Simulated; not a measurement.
# Si2Mg2O6, a composed functional: a self-consistent calculation at fixed positions

Program: an electronic-structure code (development build), plane waves with its own PAW datasets. The cell matches entry 9000851 of the Crystallography Open Database, at 1.000 times its volume per atom.

## Input

Lengths are in Å, energies in eV and positions fractional. Keys for the starting density, mixing and convergence are left out.

```yaml
crystal:
  lattice:
    - [2.36424219, 1.36499436, 4.51978066]
    - [-2.36424219, 1.36499436, 4.51978066]
    - [0.0, -2.72998872, 4.51978066]
  atoms:
    - { symbol: Si, position: [0.15768, 0.15768, 0.15768] }
    - { symbol: Si, position: [0.84232, 0.84232, 0.84232] }
    - { symbol: Mg, position: [0.3597, 0.3597, 0.3597] }
    - { symbol: Mg, position: [0.6403, 0.6403, 0.6403] }
    - { symbol: O, position: [0.56217, 0.95547, 0.20467] }
    - { symbol: O, position: [0.20467, 0.56217, 0.95547] }
    - { symbol: O, position: [0.95547, 0.20467, 0.56217] }
    - { symbol: O, position: [0.43783, 0.04453, 0.79533] }
    - { symbol: O, position: [0.79533, 0.43783, 0.04453] }
    - { symbol: O, position: [0.04453, 0.79533, 0.43783] }
kpoints:
  mp_grid: { grid: [5, 5, 5], shift: [0.5, 0.5, 0.5] }
magnetization:
  spin_polarized: false
scf:
  occupations: { method: gaussian, width: 0.1379 }
  lower_state_search: "off"
hamiltonian:
  pseudopotentials: { kind: paw }
  xc: { exchange: b88, correlation: vwn5 }
basis:
  ecutwfc: 420
```

## Result

- Free energy: -8654.1561 eV per cell, -865.4156 eV per atom (its zero depends on the PAW datasets)
- Energy extrapolated to zero smearing: -8654.1561 eV per cell
- Valence electrons: 64
- k-points at the start of the run: 23
- Spin: not polarised

Electrons near each atom are the smooth valence density's integral over a sphere (radii in Å: Si 1.40, Mg 1.40, O 0.95). The spheres may overlap, only waves up to 11 Å⁻¹ are summed, and the values aren't ionic charges.

| Atom | Electrons |
|---|---|
| Si 1 | 6.23 |
| Si 2 | 6.23 |
| Mg 3 | 9.83 |
| Mg 4 | 9.83 |
| O 5 | 5.97 |
| O 6 | 5.97 |
| O 7 | 5.97 |
| O 8 | 5.97 |
| O 9 | 5.97 |
| O 10 | 5.97 |

Long-wave Fourier components of the smooth valence density, as its integral over the cell times exp(-iG·r), in electrons:

| h k l | d, Å | Re | Im |
|---|---|---|---|
| 1 1 1 | 4.520 | 4.86 | 0.00 |
| 0 0 1 | 3.920 | -4.91 | 0.00 |
| 0 1 0 | 3.920 | -4.91 | 0.00 |
| 1 0 0 | 3.920 | -4.91 | 0.00 |
| 1 0 1 | 3.505 | -7.43 | 0.00 |
| 0 1 1 | 3.505 | -7.43 | 0.00 |
| 1 1 0 | 3.505 | -7.43 | 0.00 |
| 1 1 2 | 2.611 | -11.1 | 0.00 |
| 1 2 1 | 2.611 | -11.1 | 0.00 |
| 2 1 1 | 2.611 | -11.1 | 0.00 |
| 0 1 -1 | 2.364 | 2.76 | 0.00 |
| 1 0 -1 | 2.364 | 2.76 | 0.00 |
| 1 -1 0 | 2.364 | 2.76 | 0.00 |
| 2 1 2 | 2.261 | 2.49 | 0.00 |

This state isn't known to be the ground state.
